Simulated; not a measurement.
# OBa, BLYP: a self-consistent calculation at fixed positions

Program: an electronic-structure code (development build), plane waves with its own PAW datasets. The system is an isolated atom, molecule or cluster in a periodic box.

## Input

Lengths are in Å, energies in eV and positions fractional. Keys for the starting density, mixing and convergence are left out.

```yaml
crystal:
  lattice:
    - [11.844702, 0.0, 0.0]
    - [0.0, 9.75304, 0.0]
    - [0.0, 0.0, 11.781515]
  atoms:
    - { symbol: O, position: [0.970245, 0.513532, 0.064259] }
    - { symbol: Ba, position: [0.123975, 0.64988, 0.332099] }
kpoints:
  mp_grid: { grid: [1, 1, 1], shift: [0.0, 0.0, 0.0] }
magnetization:
  spin_polarized: false
scf:
  occupations: { method: fermi_dirac }
  lower_state_search: "off"
hamiltonian:
  pseudopotentials: { kind: paw }
  xc: blyp
basis:
  ecutwfc: 420
```

## Result

- Free energy: -6532.3206 eV per cell, -3266.1603 eV per atom (its zero depends on the PAW datasets)
- Energy extrapolated to zero smearing: -6532.1430 eV per cell
- Valence electrons: 16
- k-points at the start of the run: 1
- Spin: not polarised

Electrons near each atom are the smooth valence density's integral over a sphere (radii in Å: O 0.95, Ba 1.40). The spheres may overlap, only waves up to 11 Å⁻¹ are summed, and the values aren't ionic charges.

| Atom | Electrons |
|---|---|
| O 1 | 5.21 |
| Ba 2 | 7.19 |

Long-wave Fourier components of the smooth valence density, as its integral over the cell times exp(-iG·r), in electrons:

| h k l | d, Å | Re | Im |
|---|---|---|---|
| 1 0 0 | 11.845 | 12.4 | -4.87 |
| 0 0 1 | 11.781 | 1.65 | -9.99 |
| 0 1 0 | 9.753 | -11.2 | 7.22 |
| 1 0 1 | 8.353 | -1.53 | -3.45 |
| 1 0 -1 | 8.353 | 7.26 | 11.2 |
| 1 1 0 | 7.529 | -4.97 | 6.94 |
| 1 -1 0 | 7.529 | -13.5 | -2.89 |
| 0 1 1 | 7.513 | 2.15 | 3.73 |
| 0 1 -1 | 7.513 | -9.01 | -8.92 |
| 1 1 1 | 6.344 | -0.18 | -2.62 |
| 1 1 -1 | 6.344 | -11.9 | -5.45 |
| 1 -1 1 | 6.344 | -3.46 | 7.48 |
| 1 -1 -1 | 6.344 | -0.19 | -9.30 |
| 2 0 0 | 5.922 | 5.56 | -4.75 |

This state isn't known to be the ground state.
